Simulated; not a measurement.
# Rh3Pa, a composed functional: a self-consistent calculation at fixed positions

Program: an electronic-structure code (development build), plane waves with its own PAW datasets. The cell matches entry 1523566 of the Crystallography Open Database, at 1.018 times its volume per atom.

## Input

Lengths are in Å, energies in eV and positions fractional. Keys for the starting density, mixing and convergence are left out.

```yaml
crystal:
  lattice:
    - [4.061615, 0.0, 0.0]
    - [0.0, 4.061615, 0.0]
    - [0.0, 0.0, 4.061615]
  atoms:
    - { symbol: Rh, position: [0.0, 0.5, 0.5] }
    - { symbol: Rh, position: [0.5, 0.0, 0.5] }
    - { symbol: Rh, position: [0.5, 0.5, 0.0] }
    - { symbol: Pa, position: [0.0, 0.0, 0.0] }
kpoints:
  mp_grid: { grid: [3, 3, 3], shift: [0, 0, 0] }
magnetization:
  spin_polarized: false
scf:
  occupations: { method: fermi_dirac }
hamiltonian:
  pseudopotentials: { kind: paw }
  xc:
    exchange: pbe
    correlation: pbe
    exx: { coeff: 0.424, omega: 0.18 }
basis:
  ecutwfc: 420
```

## Result

The hybrid ran on the mesh above. Its free energy and density were then corrected to a 5×5×5 mesh, by adding the change that a PBE run showed between the two meshes.

- Free energy: -32872.3739 eV per cell, -8218.0935 eV per atom (its zero depends on the PAW datasets)
- Valence electrons: 64
- k-points at the start of the run: 4
- Spin: not polarised

Electrons near each atom are the smooth valence density's integral over a sphere (radii in Å: Rh 1.40, Pa 1.40). The spheres may overlap, only waves up to 11 Å⁻¹ are summed, and the values aren't ionic charges.

| Atom | Electrons |
|---|---|
| Rh 1 | 16.44 |
| Rh 2 | 16.44 |
| Rh 3 | 16.44 |
| Pa 4 | 9.66 |

Long-wave Fourier components of the smooth valence density, as its integral over the cell times exp(-iG·r), in electrons:

| h k l | d, Å | Re | Im |
|---|---|---|---|
| 0 0 1 | 4.062 | -6.08 | 0.00 |
| 0 1 0 | 4.062 | -6.08 | 0.00 |
| 1 0 0 | 4.062 | -6.08 | 0.00 |
| 0 1 1 | 2.872 | -6.21 | 0.00 |
| 0 1 -1 | 2.872 | -6.21 | 0.00 |
| 1 0 1 | 2.872 | -6.21 | 0.00 |
| 1 0 -1 | 2.872 | -6.21 | 0.00 |
| 1 1 0 | 2.872 | -6.21 | 0.00 |
| 1 -1 0 | 2.872 | -6.21 | 0.00 |
| 1 1 1 | 2.345 | 27.4 | 0.00 |
| 1 1 -1 | 2.345 | 27.4 | 0.00 |
| 1 -1 1 | 2.345 | 27.4 | 0.00 |
| 1 -1 -1 | 2.345 | 27.4 | 0.00 |
| 0 0 2 | 2.031 | 22.0 | 0.00 |

This state isn't known to be the ground state.
